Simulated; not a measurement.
# Rb2H6Pt, r2SCAN: a self-consistent calculation at fixed positions

Program: an electronic-structure code (development build), plane waves with its own PAW datasets. The cell is a known structure type with other elements put in, at an estimated volume. It was generated, and needn't be a real material.

## Input

Lengths are in Å, energies in eV and positions fractional. Keys for the starting density, mixing and convergence are left out.

```yaml
crystal:
  lattice:
    - [0.0, 4.098698, 4.098698]
    - [4.098698, 0.0, 4.098698]
    - [4.098698, 4.098698, 0.0]
  atoms:
    - { symbol: Rb, position: [0.25, 0.25, 0.25] }
    - { symbol: Rb, position: [0.75, 0.75, 0.75] }
    - { symbol: H, position: [0.2392, 0.2392, 0.7608] }
    - { symbol: H, position: [0.7608, 0.7608, 0.2392] }
    - { symbol: H, position: [0.7608, 0.2392, 0.2392] }
    - { symbol: H, position: [0.2392, 0.7608, 0.7608] }
    - { symbol: H, position: [0.2392, 0.7608, 0.2392] }
    - { symbol: H, position: [0.7608, 0.2392, 0.7608] }
    - { symbol: Pt, position: [0.0, 0.0, 0.0] }
kpoints:
  mp_grid: { grid: [4, 4, 4], shift: [0.0, 0.0, 0.0] }
magnetization:
  spin_polarized: false
scf:
  occupations: { method: gaussian, width: 0.0811 }
  lower_state_search: "off"
hamiltonian:
  pseudopotentials: { kind: paw }
  xc: r2scan
basis:
  ecutwfc: 500
```

## Result

- Free energy: -19189.3402 eV per cell, -2132.1489 eV per atom (its zero depends on the PAW datasets)
- Energy extrapolated to zero smearing: -19189.3402 eV per cell
- Valence electrons: 42
- k-points at the start of the run: 8
- Spin: not polarised

Electrons near each atom are the smooth valence density's integral over a sphere (radii in Å: Rb 1.40, H 0.66, Pt 1.40). The spheres may overlap, only waves up to 11 Å⁻¹ are summed, and the values aren't ionic charges.

| Atom | Electrons |
|---|---|
| Rb 1 | 7.49 |
| Rb 2 | 7.49 |
| H 3 | 0.58 |
| H 4 | 0.58 |
| H 5 | 0.58 |
| H 6 | 0.58 |
| H 7 | 0.58 |
| H 8 | 0.58 |
| Pt 9 | 16.76 |

Long-wave Fourier components of the smooth valence density, as its integral over the cell times exp(-iG·r), in electrons:

| h k l | d, Å | Re | Im |
|---|---|---|---|
| 0 0 1 | 4.733 | 14.9 | 0.00 |
| 0 1 0 | 4.733 | 14.9 | 0.00 |
| 1 0 0 | 4.733 | 14.9 | 0.00 |
| 1 1 1 | 4.733 | 14.9 | 0.00 |
| 0 1 1 | 4.099 | 3.75 | 0.00 |
| 1 0 1 | 4.099 | 3.75 | 0.00 |
| 1 1 0 | 4.099 | 3.75 | 0.00 |
| 0 1 -1 | 2.898 | 17.0 | 0.00 |
| 1 0 -1 | 2.898 | 17.0 | 0.00 |
| 1 1 2 | 2.898 | 17.0 | 0.00 |
| 1 2 1 | 2.898 | 17.0 | 0.00 |
| 1 -1 0 | 2.898 | 17.0 | 0.00 |
| 2 1 1 | 2.898 | 17.0 | 0.00 |
| 0 1 2 | 2.472 | 8.49 | 0.00 |

This state isn't known to be the ground state.
